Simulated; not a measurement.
# Al4Au4, PBE: a self-consistent calculation at fixed positions

Program: an electronic-structure code (development build), plane waves with its own PAW datasets. The cell matches entry 1523318 of the Crystallography Open Database, at 0.988 times its volume per atom.

## Input

Lengths are in Å, energies in eV and positions fractional. Keys for the starting density, mixing and convergence are left out.

```yaml
crystal:
  lattice:
    - [6.374766, 0.0, 0.0]
    - [0.0, 3.31558, 0.0]
    - [-0.345125, 0.0, 6.291194]
  atoms:
    - { symbol: Al, position: [0.318, 0.25, 0.9211] }
    - { symbol: Al, position: [0.682, 0.75, 0.0789] }
    - { symbol: Au, position: [0.4737, 0.25, 0.3092] }
    - { symbol: Au, position: [0.5263, 0.75, 0.6908] }
    - { symbol: Au, position: [0.0076, 0.25, 0.1871] }
    - { symbol: Au, position: [0.9924, 0.75, 0.8129] }
    - { symbol: Al, position: [0.8215, 0.25, 0.5492] }
    - { symbol: Al, position: [0.1785, 0.75, 0.4508] }
kpoints:
  mp_grid: { grid: [3, 5, 3], shift: [0.0, 0.5, 0.5] }
magnetization:
  spin_polarized: false
scf:
  occupations: { method: fermi_dirac }
  lower_state_search: "off"
hamiltonian:
  pseudopotentials: { kind: paw }
  xc: pbe
basis:
  ecutwfc: 420
```

## Result

- Free energy: -54750.5153 eV per cell, -6843.8144 eV per atom (its zero depends on the PAW datasets)
- Energy extrapolated to zero smearing: -54750.4890 eV per cell
- Valence electrons: 88
- k-points at the start of the run: 15
- Spin: not polarised

Electrons near each atom are the smooth valence density's integral over a sphere (radii in Å: Al 1.40, Au 1.40). The spheres may overlap, only waves up to 11 Å⁻¹ are summed, and the values aren't ionic charges.

| Atom | Electrons |
|---|---|
| Al 1 | 2.23 |
| Al 2 | 2.23 |
| Au 3 | 18.06 |
| Au 4 | 18.06 |
| Au 5 | 18.08 |
| Au 6 | 18.08 |
| Al 7 | 2.33 |
| Al 8 | 2.33 |

Long-wave Fourier components of the smooth valence density, as its integral over the cell times exp(-iG·r), in electrons:

| h k l | d, Å | Re | Im |
|---|---|---|---|
| 1 0 0 | 6.365 | 0.49 | 0.00 |
| 0 0 1 | 6.291 | 0.43 | 0.00 |
| 1 0 -1 | 4.602 | 25.9 | 0.00 |
| 1 0 1 | 4.357 | 14.5 | 0.00 |
| 2 0 0 | 3.183 | 46.2 | 0.00 |
| 0 0 2 | 3.146 | -33.6 | 0.00 |
| 1 1 0 | 2.941 | -4.82 | 0.00 |
| 1 -1 0 | 2.941 | 4.82 | 0.00 |
| 0 1 1 | 2.933 | -41.8 | 0.00 |
| 0 1 -1 | 2.933 | 41.8 | 0.00 |
| 2 0 -1 | 2.905 | -3.48 | 0.00 |
| 1 0 -2 | 2.884 | -2.09 | 0.00 |
| 2 0 1 | 2.779 | 5.10 | 0.00 |
| 1 0 2 | 2.761 | 2.95 | 0.00 |

This state isn't known to be the ground state.
